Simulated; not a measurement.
# Nb4Se8Sb, r2SCAN: a self-consistent calculation at fixed positions

Program: an electronic-structure code (development build), plane waves with its own PAW datasets. The cell is a known structure type with other elements put in, then strained and with its atoms displaced. It was generated, and needn't be a real material.

## Input

Lengths are in Å, energies in eV and positions fractional. Keys for the starting density, mixing and convergence are left out.

```yaml
crystal:
  lattice:
    - [0.07223, 5.409189, 5.274879]
    - [5.422751, -0.036033, 5.383143]
    - [5.357227, 5.451928, 0.029491]
  atoms:
    - { symbol: Nb, position: [0.417051, 0.390482, 0.430674] }
    - { symbol: Nb, position: [0.798697, 0.349081, 0.425787] }
    - { symbol: Nb, position: [0.357655, 0.411726, 0.822252] }
    - { symbol: Nb, position: [0.378457, 0.787464, 0.417164] }
    - { symbol: Se, position: [0.636348, 0.636627, 0.627449] }
    - { symbol: Se, position: [0.052696, 0.607847, 0.663305] }
    - { symbol: Se, position: [0.676734, 0.641204, 0.061103] }
    - { symbol: Se, position: [0.623697, 0.096871, 0.672262] }
    - { symbol: Se, position: [0.156589, 0.088101, 0.115243] }
    - { symbol: Se, position: [0.582727, 0.201638, 0.085398] }
    - { symbol: Se, position: [0.161315, 0.17642, 0.588248] }
    - { symbol: Se, position: [0.14938, 0.587027, 0.115214] }
    - { symbol: Sb, position: [0.004101, 0.053512, 0.920628] }
kpoints:
  mp_grid: { grid: [3, 3, 3], shift: [0.0, 0.0, 0.5] }
magnetization:
  spin_polarized: false
scf:
  occupations: { method: cold, width: 0.0857 }
  lower_state_search: "off"
hamiltonian:
  pseudopotentials: { kind: paw }
  xc: r2scan
basis:
  ecutwfc: 500
```

## Result

- Free energy: -68583.1483 eV per cell, -5275.6268 eV per atom (its zero depends on the PAW datasets)
- Energy extrapolated to zero smearing: -68583.1458 eV per cell
- Valence electrons: 195
- k-points at the start of the run: 14
- Spin: not polarised

Electrons near each atom are the smooth valence density's integral over a sphere (radii in Å: Nb 1.40, Se 1.40, Sb 1.40). The spheres may overlap, only waves up to 11 Å⁻¹ are summed, and the values aren't ionic charges.

| Atom | Electrons |
|---|---|
| Nb 1 | 11.45 |
| Nb 2 | 11.28 |
| Nb 3 | 11.39 |
| Nb 4 | 11.10 |
| Se 5 | 15.05 |
| Se 6 | 15.13 |
| Se 7 | 14.93 |
| Se 8 | 15.38 |
| Se 9 | 15.11 |
| Se 10 | 15.05 |
| Se 11 | 15.58 |
| Se 12 | 14.99 |
| Sb 13 | 13.51 |

Long-wave Fourier components of the smooth valence density, as its integral over the cell times exp(-iG·r), in electrons:

| h k l | d, Å | Re | Im |
|---|---|---|---|
| 0 1 0 | 6.284 | -16.9 | -18.8 |
| 1 1 1 | 6.228 | -9.21 | 1.05 |
| 0 0 1 | 6.180 | -2.06 | 12.2 |
| 1 0 0 | 6.115 | -9.01 | -10.7 |
| 1 0 1 | 5.448 | 6.74 | 2.99 |
| 0 1 1 | 5.353 | 14.6 | 1.02 |
| 1 1 0 | 5.312 | 4.90 | -0.64 |
| 0 1 -1 | 3.832 | 10.6 | -1.27 |
| 1 1 2 | 3.821 | 13.3 | 8.20 |
| 1 2 1 | 3.820 | 11.6 | -14.1 |
| 1 -1 0 | 3.815 | 14.8 | -6.04 |
| 2 1 1 | 3.776 | 17.7 | -13.5 |
| 1 0 -1 | 3.723 | 17.1 | -3.74 |
| 1 -1 1 | 3.292 | 4.73 | 3.05 |

This state isn't known to be the ground state.
